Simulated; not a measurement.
# AuCrS2, a composed functional: a self-consistent calculation at fixed positions

Program: an electronic-structure code (development build), plane waves with its own PAW datasets. The cell is strained, with displaced atoms. It was generated, and needn't be a real material.

## Input

Lengths are in Å, energies in eV and positions fractional. Keys for the starting density, mixing and convergence are left out.

```yaml
crystal:
  lattice:
    - [1.692092, 2.92496, 0.002851]
    - [-1.690544, 2.924066, 0.002147]
    - [-1.689613, 0.980316, 6.945683]
  atoms:
    - { symbol: Au, position: [0.75013, 0.335309, 0.50836] }
    - { symbol: Cr, position: [0.339798, 0.349399, 0.991994], spin: 3.0 }
    - { symbol: S, position: [0.948481, 0.134274, 0.80945] }
    - { symbol: S, position: [0.729997, 0.55757, 0.199748] }
kpoints:
  mp_grid: { grid: [6, 6, 3], shift: [0, 0, 0] }
magnetization:
  spin_polarized: true
scf:
  occupations: { method: fermi_dirac }
hamiltonian:
  pseudopotentials: { kind: paw }
  xc:
    exchange: pbe
    correlation: pbe
    exx: { coeff: 0.459, omega: 0.112 }
basis:
  ecutwfc: 420
```

## Result

- Free energy: -18339.8853 eV per cell, -4584.9713 eV per atom (its zero depends on the PAW datasets)
- Energy extrapolated to zero smearing: -18339.8853 eV per cell
- Valence electrons: 45
- k-points at the start of the run: 56
- Spin: collinear
- Total spin moment of the cell: about 3.0 μB

Electrons near each atom are the smooth valence density's integral over a sphere (radii in Å: Au 1.40, Cr 1.40, S 1.32). The spheres may overlap, only waves up to 11 Å⁻¹ are summed, and the values aren't ionic charges. The spin moments are the program's own, from other spheres that don't overlap.

| Atom | Electrons | Spin moment, μB |
|---|---|---|
| Au 1 | 18.25 | -0.01 |
| Cr 2 | 13.50 | 2.81 |
| S 3 | 5.92 | -0.07 |
| S 4 | 5.74 | -0.06 |

Long-wave Fourier components of the smooth valence density, as its integral over the cell times exp(-iG·r), in electrons:

| h k l | d, Å | Re | Im |
|---|---|---|---|
| 0 0 1 | 6.945 | -0.97 | 1.42 |
| 0 0 2 | 3.473 | 18.1 | -0.10 |
| 1 0 0 | 2.901 | -2.79 | 6.92 |
| 0 1 1 | 2.899 | 3.81 | 5.13 |
| 1 1 0 | 2.895 | 7.94 | -1.01 |
| 1 0 -1 | 2.819 | -5.37 | -19.7 |
| 0 1 0 | 2.818 | -11.5 | -17.7 |
| 1 1 1 | 2.817 | -13.4 | 15.5 |
| 1 0 1 | 2.554 | -2.83 | -14.4 |
| 0 1 2 | 2.553 | -8.24 | -12.7 |
| 1 1 -1 | 2.548 | -10.1 | 9.59 |
| 1 1 2 | 2.396 | 2.67 | 4.35 |
| 0 1 -1 | 2.395 | -2.32 | -0.56 |
| 1 0 -2 | 2.395 | -7.34 | 0.26 |

This state isn't known to be the ground state.
